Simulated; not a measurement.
# Si2Ti6B, a composed functional: a self-consistent calculation at fixed positions

Program: an electronic-structure code (development build), plane waves with its own PAW datasets. The cell matches entry 1511329 of the Crystallography Open Database, at 1.039 times its volume per atom.

## Input

Lengths are in Å, energies in eV and positions fractional. Keys for the starting density, mixing and convergence are left out.

```yaml
crystal:
  lattice:
    - [3.444027, 5.965227, 0.0]
    - [-3.444027, 5.965227, 0.0]
    - [0.0, 0.0, 3.380184]
  atoms:
    - { symbol: Si, position: [0.3333, 0.3334, 0.5] }
    - { symbol: Si, position: [0.6667, 0.6666, 0.5] }
    - { symbol: Ti, position: [0.5996, 0.4004, 0.0] }
    - { symbol: Ti, position: [0.4004, 0.0, 0.0] }
    - { symbol: Ti, position: [0.0, 0.5996, 0.0] }
    - { symbol: Ti, position: [0.2418, 0.7582, 0.5] }
    - { symbol: Ti, position: [0.7582, 0.0, 0.5] }
    - { symbol: Ti, position: [0.0, 0.2418, 0.5] }
    - { symbol: B, position: [0.0, 0.0, 0.0] }
kpoints:
  mp_grid: { grid: [3, 3, 5], shift: [0.0, 0.0, 0.5] }
magnetization:
  spin_polarized: false
scf:
  occupations: { method: fermi_dirac }
  lower_state_search: "off"
hamiltonian:
  pseudopotentials: { kind: paw }
  xc: { exchange: { b88: 0.35, rpw86: 0.65 }, correlation: vwn5 }
basis:
  ecutwfc: 420
```

## Result

- Free energy: -16715.0694 eV per cell, -1857.2299 eV per atom (its zero depends on the PAW datasets)
- Energy extrapolated to zero smearing: -16714.9409 eV per cell
- Valence electrons: 83
- k-points at the start of the run: 12
- Spin: not polarised

Electrons near each atom are the smooth valence density's integral over a sphere (radii in Å: Si 1.40, Ti 1.40, B 1.15). The spheres may overlap, only waves up to 11 Å⁻¹ are summed, and the values aren't ionic charges.

| Atom | Electrons |
|---|---|
| Si 1 | 3.61 |
| Si 2 | 3.61 |
| Ti 3 | 10.91 |
| Ti 4 | 10.91 |
| Ti 5 | 10.91 |
| Ti 6 | 11.02 |
| Ti 7 | 11.02 |
| Ti 8 | 11.02 |
| B 9 | 2.85 |

Long-wave Fourier components of the smooth valence density, as its integral over the cell times exp(-iG·r), in electrons:

| h k l | d, Å | Re | Im |
|---|---|---|---|
| 0 1 0 | 5.965 | 4.58 | 0.00 |
| 1 0 0 | 5.965 | 4.59 | 0.00 |
| 1 1 0 | 5.965 | 4.59 | 0.00 |
| 1 2 0 | 3.444 | -12.9 | -1.87 |
| 1 -1 0 | 3.444 | -12.9 | -1.87 |
| 2 1 0 | 3.444 | -12.9 | 1.87 |
| 0 0 1 | 3.380 | -1.40 | 0.00 |
| 0 2 0 | 2.983 | 5.00 | 0.00 |
| 2 0 0 | 2.983 | 5.00 | 0.00 |
| 2 2 0 | 2.983 | 5.00 | 0.00 |
| 0 1 1 | 2.941 | -9.93 | 0.00 |
| 0 1 -1 | 2.941 | -9.93 | 0.00 |
| 1 0 1 | 2.941 | -9.93 | 0.00 |
| 1 0 -1 | 2.941 | -9.93 | 0.00 |

This state isn't known to be the ground state.
